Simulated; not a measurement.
# K2Mo2S8Yb4, PBE: a self-consistent calculation at fixed positions

Program: an electronic-structure code (development build), plane waves with its own PAW datasets. The cell is a known structure type with other elements put in, then strained and with its atoms displaced. It was generated, and needn't be a real material.

## Input

Lengths are in Å, energies in eV and positions fractional. Keys for the starting density, mixing and convergence are left out.

```yaml
crystal:
  lattice:
    - [4.059534, 0.060819, -0.013875]
    - [1.926804, -6.591087, -0.033639]
    - [0.048093, -0.054666, -13.519873]
  atoms:
    - { symbol: K, position: [0.139404, 0.771374, 0.744455] }
    - { symbol: K, position: [0.888004, 0.235402, 0.255308] }
    - { symbol: Mo, position: [0.859561, 0.303737, 0.755515] }
    - { symbol: Mo, position: [0.190251, 0.6759, 0.247604] }
    - { symbol: S, position: [0.259567, 0.467873, 0.382567] }
    - { symbol: S, position: [0.744587, 0.532995, 0.901937] }
    - { symbol: S, position: [0.776666, 0.546978, 0.610012] }
    - { symbol: S, position: [0.254049, 0.478238, 0.111971] }
    - { symbol: Yb, position: [0.361414, 0.268793, 0.930584] }
    - { symbol: Yb, position: [0.636632, 0.730068, 0.43922] }
    - { symbol: Yb, position: [0.684985, 0.707198, 0.05853] }
    - { symbol: Yb, position: [0.364846, 0.279836, 0.555444] }
    - { symbol: S, position: [0.48566, 0.110502, 0.753043] }
    - { symbol: S, position: [0.6004, 0.864264, 0.251557] }
    - { symbol: S, position: [0.999007, 0.993805, 0.005345] }
    - { symbol: S, position: [0.011593, 0.99985, 0.491383] }
kpoints:
  mp_grid: { grid: [5, 3, 2], shift: [0.5, 0.0, 0.0] }
magnetization:
  spin_polarized: false
scf:
  occupations: { method: fermi_dirac }
  lower_state_search: "off"
hamiltonian:
  pseudopotentials: { kind: paw }
  xc: pbe
basis:
  ecutwfc: 420
```

## Result

- Free energy: -75404.3142 eV per cell, -4712.7696 eV per atom (its zero depends on the PAW datasets)
- Energy extrapolated to zero smearing: -75404.0368 eV per cell
- Valence electrons: 190
- k-points at the start of the run: 16
- Spin: not polarised

Electrons near each atom are the smooth valence density's integral over a sphere (radii in Å: K 1.40, Mo 1.40, S 1.32, Yb 1.40). The spheres may overlap, only waves up to 11 Å⁻¹ are summed, and the values aren't ionic charges.

| Atom | Electrons |
|---|---|
| K 1 | 7.88 |
| K 2 | 7.87 |
| Mo 3 | 12.67 |
| Mo 4 | 12.93 |
| S 5 | 5.56 |
| S 6 | 5.52 |
| S 7 | 5.43 |
| S 8 | 5.58 |
| Yb 9 | 22.11 |
| Yb 10 | 22.11 |
| Yb 11 | 22.23 |
| Yb 12 | 22.04 |
| S 13 | 5.56 |
| S 14 | 5.54 |
| S 15 | 5.28 |
| S 16 | 5.32 |

Long-wave Fourier components of the smooth valence density, as its integral over the cell times exp(-iG·r), in electrons:

| h k l | d, Å | Re | Im |
|---|---|---|---|
| 0 0 1 | 13.519 | -0.11 | -0.36 |
| 0 0 2 | 6.760 | 27.0 | 3.99 |
| 0 1 0 | 6.619 | -25.2 | 0.58 |
| 0 1 1 | 5.964 | 40.4 | 2.85 |
| 0 1 -1 | 5.926 | -44.4 | -3.17 |
| 0 1 2 | 4.749 | 0.51 | 4.17 |
| 0 1 -2 | 4.710 | -8.50 | -1.36 |
| 0 0 3 | 4.506 | -3.07 | 0.24 |
| 1 0 0 | 3.913 | -24.6 | 2.33 |
| 1 1 0 | 3.847 | -32.5 | 2.22 |
| 1 0 1 | 3.764 | 12.3 | 2.89 |
| 1 0 -1 | 3.755 | -3.31 | 4.39 |
| 0 1 3 | 3.739 | 52.3 | 3.98 |
| 0 1 -3 | 3.711 | -53.2 | 7.75 |

This state isn't known to be the ground state.
